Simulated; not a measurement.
# Cl8Pa2, PBE: a self-consistent calculation at fixed positions

Program: an electronic-structure code (development build), plane waves with its own PAW datasets. The cell is strained, with displaced atoms. It was generated, and needn't be a real material.

## Input

Lengths are in Å, energies in eV and positions fractional. Keys for the starting density, mixing and convergence are left out.

```yaml
crystal:
  lattice:
    - [-3.98081, 4.203811, 3.516585]
    - [4.15214, -4.291656, 3.806801]
    - [4.060979, 4.371825, -3.614951]
  atoms:
    - { symbol: Cl, position: [0.346738, 0.775043, 0.548303] }
    - { symbol: Cl, position: [0.792404, 0.751328, 0.471518] }
    - { symbol: Cl, position: [0.737685, 0.7949, 0.953711] }
    - { symbol: Cl, position: [0.7858, 0.344381, 0.067952] }
    - { symbol: Cl, position: [0.657988, 0.205806, 0.45699] }
    - { symbol: Cl, position: [0.214661, 0.651772, 0.947002] }
    - { symbol: Cl, position: [0.247479, 0.201866, 0.041748] }
    - { symbol: Cl, position: [0.205148, 0.273499, 0.556547] }
    - { symbol: Pa, position: [0.11405, 0.864519, 0.265351] }
    - { symbol: Pa, position: [0.888474, 0.128139, 0.746206] }
kpoints:
  mp_grid: { grid: [4, 3, 3], shift: [0.5, 0.5, 0.0] }
magnetization:
  spin_polarized: false
scf:
  occupations: { method: fermi_dirac }
  lower_state_search: "off"
hamiltonian:
  pseudopotentials: { kind: paw }
  xc: pbe
basis:
  ecutwfc: 420
```

## Result

- Free energy: -35949.5530 eV per cell, -3594.9553 eV per atom (its zero depends on the PAW datasets)
- Energy extrapolated to zero smearing: -35949.2756 eV per cell
- Valence electrons: 82
- k-points at the start of the run: 18
- Spin: not polarised

Electrons near each atom are the smooth valence density's integral over a sphere (radii in Å: Cl 1.28, Pa 1.40). The spheres may overlap, only waves up to 11 Å⁻¹ are summed, and the values aren't ionic charges.

| Atom | Electrons |
|---|---|
| Cl 1 | 6.24 |
| Cl 2 | 6.35 |
| Cl 3 | 6.23 |
| Cl 4 | 6.24 |
| Cl 5 | 6.25 |
| Cl 6 | 6.25 |
| Cl 7 | 6.27 |
| Cl 8 | 6.28 |
| Pa 9 | 9.63 |
| Pa 10 | 9.75 |

Long-wave Fourier components of the smooth valence density, as its integral over the cell times exp(-iG·r), in electrons:

| h k l | d, Å | Re | Im |
|---|---|---|---|
| 0 0 1 | 5.987 | -1.42 | 0.92 |
| 1 -1 0 | 5.869 | 0.93 | 2.34 |
| 0 1 -1 | 5.632 | -12.2 | -0.98 |
| 0 1 0 | 5.593 | 10.9 | 0.43 |
| 1 0 0 | 5.500 | 12.7 | 0.00 |
| 1 0 -1 | 5.337 | 9.38 | -0.21 |
| 1 -1 1 | 4.286 | -18.5 | 1.36 |
| 1 -1 -1 | 4.103 | 18.6 | -1.96 |
| 1 1 -1 | 3.658 | -1.75 | -0.30 |
| 1 -2 1 | 3.410 | 1.20 | 1.20 |
| 1 0 1 | 3.394 | 0.48 | -0.20 |
| 0 1 -2 | 3.393 | 1.61 | -0.53 |
| 0 1 1 | 3.367 | -0.16 | -0.43 |
| 1 -2 0 | 3.353 | 1.52 | -0.22 |

This state isn't known to be the ground state.
